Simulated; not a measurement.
# Si2Co3ErTi2Pd6, a composed functional: a self-consistent calculation at fixed positions

Program: an electronic-structure code (development build), plane waves with its own PAW datasets. The cell is a stack of two films. It was generated, and needn't be a real material.

## Input

Lengths are in Å, energies in eV and positions fractional. Keys for the starting density, mixing and convergence are left out.

```yaml
crystal:
  lattice:
    - [5.444323, 0.001793, 0.014746]
    - [0.017742, 3.473043, 0.009312]
    - [0.029187, 0.028715, 10.808273]
  atoms:
    - { symbol: Si, position: [0.431426, 0.64394, 0.3075] }
    - { symbol: Si, position: [0.430715, 0.665615, 0.036593] }
    - { symbol: Co, position: [0.696366, 0.169707, 0.380107] }
    - { symbol: Co, position: [0.425253, 0.138443, 0.183827] }
    - { symbol: Co, position: [0.198319, 0.190123, 0.381815] }
    - { symbol: Er, position: [0.948206, 0.65018, 0.168291] }
    - { symbol: Ti, position: [0.352818, 0.18767, 0.653407] }
    - { symbol: Ti, position: [0.82077, 0.222781, 0.891914] }
    - { symbol: Pd, position: [0.096798, 0.692738, 0.503792] }
    - { symbol: Pd, position: [0.581381, 0.681486, 0.767419] }
    - { symbol: Pd, position: [0.828676, 0.162158, 0.627229] }
    - { symbol: Pd, position: [0.316291, 0.179186, 0.897131] }
    - { symbol: Pd, position: [0.587057, 0.698305, 0.507022] }
    - { symbol: Pd, position: [0.097334, 0.668346, 0.763237] }
kpoints:
  mp_grid: { grid: [4, 5, 2], shift: [0.5, 0.5, 0.5] }
magnetization:
  spin_polarized: false
scf:
  occupations: { method: fermi_dirac }
  lower_state_search: "off"
hamiltonian:
  pseudopotentials: { kind: paw }
  xc:
    exchange: { pbe: { weight: 1.0, kappa: 0.973, mu: 0.1721 } }
    correlation: pbesol
basis:
  ecutwfc: 420
```

## Result

- Free energy: -75306.8477 eV per cell, -5379.0606 eV per atom (its zero depends on the PAW datasets)
- Energy extrapolated to zero smearing: -75306.3781 eV per cell
- Valence electrons: 213
- k-points at the start of the run: 20
- Spin: not polarised

Electrons near each atom are the smooth valence density's integral over a sphere (radii in Å: Si 1.40, Co 1.39, Er 1.40, Ti 1.40, Pd 1.40). The spheres may overlap, only waves up to 11 Å⁻¹ are summed, and the values aren't ionic charges.

| Atom | Electrons |
|---|---|
| Si 1 | 4.31 |
| Si 2 | 3.59 |
| Co 3 | 17.08 |
| Co 4 | 17.19 |
| Co 5 | 17.30 |
| Er 6 | 20.00 |
| Ti 7 | 11.35 |
| Ti 8 | 10.92 |
| Pd 9 | 17.73 |
| Pd 10 | 17.80 |
| Pd 11 | 17.71 |
| Pd 12 | 17.75 |
| Pd 13 | 17.92 |
| Pd 14 | 17.73 |

Long-wave Fourier components of the smooth valence density, as its integral over the cell times exp(-iG·r), in electrons:

| h k l | d, Å | Re | Im |
|---|---|---|---|
| 0 0 1 | 10.808 | -32.2 | 14.8 |
| 1 0 0 | 5.444 | -2.96 | -4.94 |
| 0 0 2 | 5.404 | -14.6 | 7.36 |
| 1 0 1 | 4.873 | -2.98 | -10.4 |
| 1 0 -1 | 4.852 | 0.02 | -6.87 |
| 1 0 2 | 3.846 | 11.3 | -6.44 |
| 1 0 -2 | 3.825 | -9.00 | 10.2 |
| 0 0 3 | 3.603 | -33.8 | -8.68 |
| 0 1 0 | 3.473 | 5.55 | -10.2 |
| 0 1 1 | 3.312 | -14.3 | -11.4 |
| 0 1 -1 | 3.301 | 7.82 | 2.54 |
| 1 0 3 | 3.012 | -5.03 | 1.40 |
| 1 0 -3 | 2.997 | -2.06 | 5.68 |
| 1 1 0 | 2.935 | -22.3 | 13.6 |

This state isn't known to be the ground state.
